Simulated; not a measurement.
# SnSe4Ag2Zn, PBE: a self-consistent calculation at fixed positions

Program: an electronic-structure code (development build), plane waves with its own PAW datasets. The cell is a known structure type with other elements put in, then strained and with its atoms displaced. It was generated, and needn't be a real material.

## Input

Lengths are in Å, energies in eV and positions fractional. Keys for the starting density, mixing and convergence are left out.

```yaml
crystal:
  lattice:
    - [0.011401, 5.985364, -0.031338]
    - [6.073471, 0.011401, 0.027095]
    - [3.015432, 3.029614, -5.895626]
  atoms:
    - { symbol: Sn, position: [0.500772, 0.493646, 0.023909] }
    - { symbol: Se, position: [0.644149, 0.65111, 0.254153] }
    - { symbol: Se, position: [0.399323, 0.911376, 0.7272] }
    - { symbol: Se, position: [0.107913, 0.075126, 0.258583] }
    - { symbol: Se, position: [0.883634, 0.349126, 0.741862] }
    - { symbol: Ag, position: [0.737669, 0.228844, 0.496816] }
    - { symbol: Ag, position: [0.247911, 0.766223, 0.486482] }
    - { symbol: Zn, position: [0.970743, 0.995552, 0.008212] }
kpoints:
  mp_grid: { grid: [4, 4, 3], shift: [0.5, 0.5, 0.5] }
magnetization:
  spin_polarized: false
scf:
  occupations: { method: gaussian, width: 0.2223 }
  lower_state_search: "off"
hamiltonian:
  pseudopotentials: { kind: paw }
  xc: pbe
basis:
  ecutwfc: 420
```

## Result

- Free energy: -46402.2213 eV per cell, -5800.2777 eV per atom (its zero depends on the PAW datasets)
- Energy extrapolated to zero smearing: -46402.1884 eV per cell
- Valence electrons: 128
- k-points at the start of the run: 24
- Spin: not polarised

Electrons near each atom are the smooth valence density's integral over a sphere (radii in Å: Sn 1.40, Se 1.40, Ag 1.40, Zn 1.40). The spheres may overlap, only waves up to 11 Å⁻¹ are summed, and the values aren't ionic charges.

| Atom | Electrons |
|---|---|
| Sn 1 | 12.03 |
| Se 2 | 15.11 |
| Se 3 | 15.12 |
| Se 4 | 15.11 |
| Se 5 | 15.00 |
| Ag 6 | 18.26 |
| Ag 7 | 18.17 |
| Zn 8 | 11.30 |

Long-wave Fourier components of the smooth valence density, as its integral over the cell times exp(-iG·r), in electrons:

| h k l | d, Å | Re | Im |
|---|---|---|---|
| 0 0 1 | 5.893 | -15.3 | -4.13 |
| 0 1 0 | 5.419 | 11.1 | 0.95 |
| 0 1 1 | 5.379 | 3.72 | -0.35 |
| 1 0 1 | 5.359 | 0.99 | 0.98 |
| 1 0 0 | 5.314 | -0.69 | 5.18 |
| 1 1 1 | 4.271 | -9.55 | -4.75 |
| 1 -1 0 | 4.255 | -10.7 | -0.12 |
| 1 -1 1 | 3.473 | 43.0 | -45.1 |
| 1 1 2 | 3.460 | 43.7 | 49.0 |
| 1 1 0 | 3.456 | 43.5 | -41.0 |
| 1 -1 -1 | 3.427 | 50.0 | 48.6 |
| 0 1 -1 | 3.312 | -12.7 | -0.59 |
| 1 0 2 | 3.300 | -0.87 | 2.81 |
| 0 1 2 | 3.285 | -3.46 | -0.23 |

This state isn't known to be the ground state.
